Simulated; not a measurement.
# K6B2P4, a composed functional: a self-consistent calculation at fixed positions

Program: an electronic-structure code (development build), plane waves with its own PAW datasets. The cell is a slab in vacuum. It was generated, and needn't be a real material.

## Input

Lengths are in Å, energies in eV and positions fractional. Keys for the starting density, mixing and convergence are left out.

```yaml
crystal:
  lattice:
    - [6.531493, 0.0, 0.0]
    - [0.347791, -6.533788, 0.0]
    - [0.0, 0.0, 18.093043]
  atoms:
    - { symbol: K, position: [0.505397, 0.438038, 0.343528] }
    - { symbol: K, position: [0.914992, 0.808805, 0.094544] }
    - { symbol: K, position: [0.971931, 0.073952, 0.325673] }
    - { symbol: K, position: [0.242683, 0.343889, 0.103043] }
    - { symbol: B, position: [0.609897, 0.040592, 0.453957] }
    - { symbol: B, position: [0.865705, 0.446725, 0.203292] }
    - { symbol: K, position: [0.969487, 0.675895, 0.437009] }
    - { symbol: K, position: [0.533632, 0.782104, 0.21316] }
    - { symbol: P, position: [0.434168, 0.869267, 0.388927] }
    - { symbol: P, position: [0.40233, 0.887397, 0.032588] }
    - { symbol: P, position: [0.03696, 0.603876, 0.262194] }
    - { symbol: P, position: [0.693183, 0.265136, 0.1693] }
kpoints:
  mp_grid: { grid: [3, 3, 1], shift: [0.5, 0.0, 0.0] }
magnetization:
  spin_polarized: false
scf:
  occupations: { method: fermi_dirac }
  lower_state_search: "off"
hamiltonian:
  pseudopotentials: { kind: paw }
  xc: { exchange: r2scan, correlation: pbesol }
basis:
  ecutwfc: 500
```

## Result

- Free energy: -12635.1768 eV per cell, -1052.9314 eV per atom (its zero depends on the PAW datasets)
- Energy extrapolated to zero smearing: -12634.9977 eV per cell
- Valence electrons: 80
- k-points at the start of the run: 5
- Spin: not polarised

Electrons near each atom are the smooth valence density's integral over a sphere (radii in Å: K 1.40, B 1.15, P 1.39). The spheres may overlap, only waves up to 11 Å⁻¹ are summed, and the values aren't ionic charges.

| Atom | Electrons |
|---|---|
| K 1 | 7.85 |
| K 2 | 7.82 |
| K 3 | 7.83 |
| K 4 | 7.82 |
| B 5 | 2.25 |
| B 6 | 2.92 |
| K 7 | 7.81 |
| K 8 | 7.84 |
| P 9 | 4.44 |
| P 10 | 3.98 |
| P 11 | 4.57 |
| P 12 | 4.63 |

Long-wave Fourier components of the smooth valence density, as the integral over the cell of the density times exp(-iG·r), in electrons:

| h k l | d, Å | Re | Im |
|---|---|---|---|
| 0 0 1 | 18.093 | 0.43 | -54.2 |
| 0 0 2 | 9.046 | -6.23 | 0.45 |
| 0 1 0 | 6.534 | -0.93 | 11.4 |
| 1 0 0 | 6.522 | 1.50 | 3.45 |
| 0 1 1 | 6.145 | 6.00 | 1.44 |
| 0 1 -1 | 6.145 | -4.11 | -5.41 |
| 1 0 1 | 6.136 | 3.14 | -5.18 |
| 1 0 -1 | 6.136 | -5.31 | -4.13 |
| 0 0 3 | 6.031 | 1.51 | -17.6 |
| 0 1 2 | 5.297 | 4.12 | 5.83 |
| 0 1 -2 | 5.297 | 6.90 | 3.03 |
| 1 0 2 | 5.291 | 1.63 | -6.31 |
| 1 0 -2 | 5.291 | 3.73 | -4.02 |
| 1 1 0 | 4.744 | -3.55 | 6.47 |

This state isn't known to be the ground state.
